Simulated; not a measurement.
# Tb2Co4, a composed functional: a self-consistent calculation at fixed positions

Program: an electronic-structure code (development build), plane waves with its own PAW datasets. The cell is a known structure type with other elements put in, at an estimated volume. It was generated, and needn't be a real material.

## Input

Lengths are in Å, energies in eV and positions fractional. Keys for the starting density, mixing and convergence are left out.

```yaml
crystal:
  lattice:
    - [0.0, 3.622824, 3.622824]
    - [3.622824, 0.0, 3.622824]
    - [3.622824, 3.622824, 0.0]
  atoms:
    - { symbol: Tb, position: [0.0, 0.0, 0.0] }
    - { symbol: Tb, position: [0.25, 0.25, 0.25] }
    - { symbol: Co, position: [0.625, 0.625, 0.625] }
    - { symbol: Co, position: [0.125, 0.625, 0.625] }
    - { symbol: Co, position: [0.625, 0.625, 0.125] }
    - { symbol: Co, position: [0.625, 0.125, 0.625] }
kpoints:
  mp_grid: { grid: [4, 4, 4], shift: [0.0, 0.0, 0.0] }
magnetization:
  spin_polarized: false
scf:
  occupations: { method: fermi_dirac }
  lower_state_search: "off"
hamiltonian:
  pseudopotentials: { kind: paw }
  xc: { exchange: slater, correlation: none }
basis:
  ecutwfc: 420
```

## Result

- Free energy: -39100.2726 eV per cell, -6516.7121 eV per atom (its zero depends on the PAW datasets)
- Energy extrapolated to zero smearing: -39099.4174 eV per cell
- Valence electrons: 106
- k-points at the start of the run: 8
- Spin: not polarised

Electrons near each atom are the smooth valence density's integral over a sphere (radii in Å: Tb 1.40, Co 1.39). The spheres may overlap, only waves up to 11 Å⁻¹ are summed, and the values aren't ionic charges.

| Atom | Electrons |
|---|---|
| Tb 1 | 17.06 |
| Tb 2 | 17.06 |
| Co 3 | 16.72 |
| Co 4 | 16.72 |
| Co 5 | 16.72 |
| Co 6 | 16.72 |

Long-wave Fourier components of the smooth valence density, as its integral over the cell times exp(-iG·r), in electrons:

| h k l | d, Å | Re | Im |
|---|---|---|---|
| 0 1 0 | 4.183 | -6.07 | 6.07 |
| 1 0 0 | 4.183 | -6.07 | 6.07 |
| 0 0 1 | 4.183 | -6.07 | 6.07 |
| 1 1 1 | 4.183 | -6.07 | -6.07 |
| 1 -1 0 | 2.562 | 20.1 | 0.00 |
| 0 1 -1 | 2.562 | 20.1 | 0.00 |
| 1 0 -1 | 2.562 | 20.1 | 0.00 |
| 1 2 1 | 2.562 | 20.1 | 0.00 |
| 2 1 1 | 2.562 | 20.1 | 0.00 |
| 1 1 2 | 2.562 | 20.1 | 0.00 |
| 0 2 1 | 2.185 | 23.0 | 23.0 |
| 1 2 0 | 2.185 | 23.0 | 23.0 |
| 1 -1 1 | 2.185 | 23.0 | -23.0 |
| 1 -1 -1 | 2.185 | 23.0 | 23.0 |

This state isn't known to be the ground state.
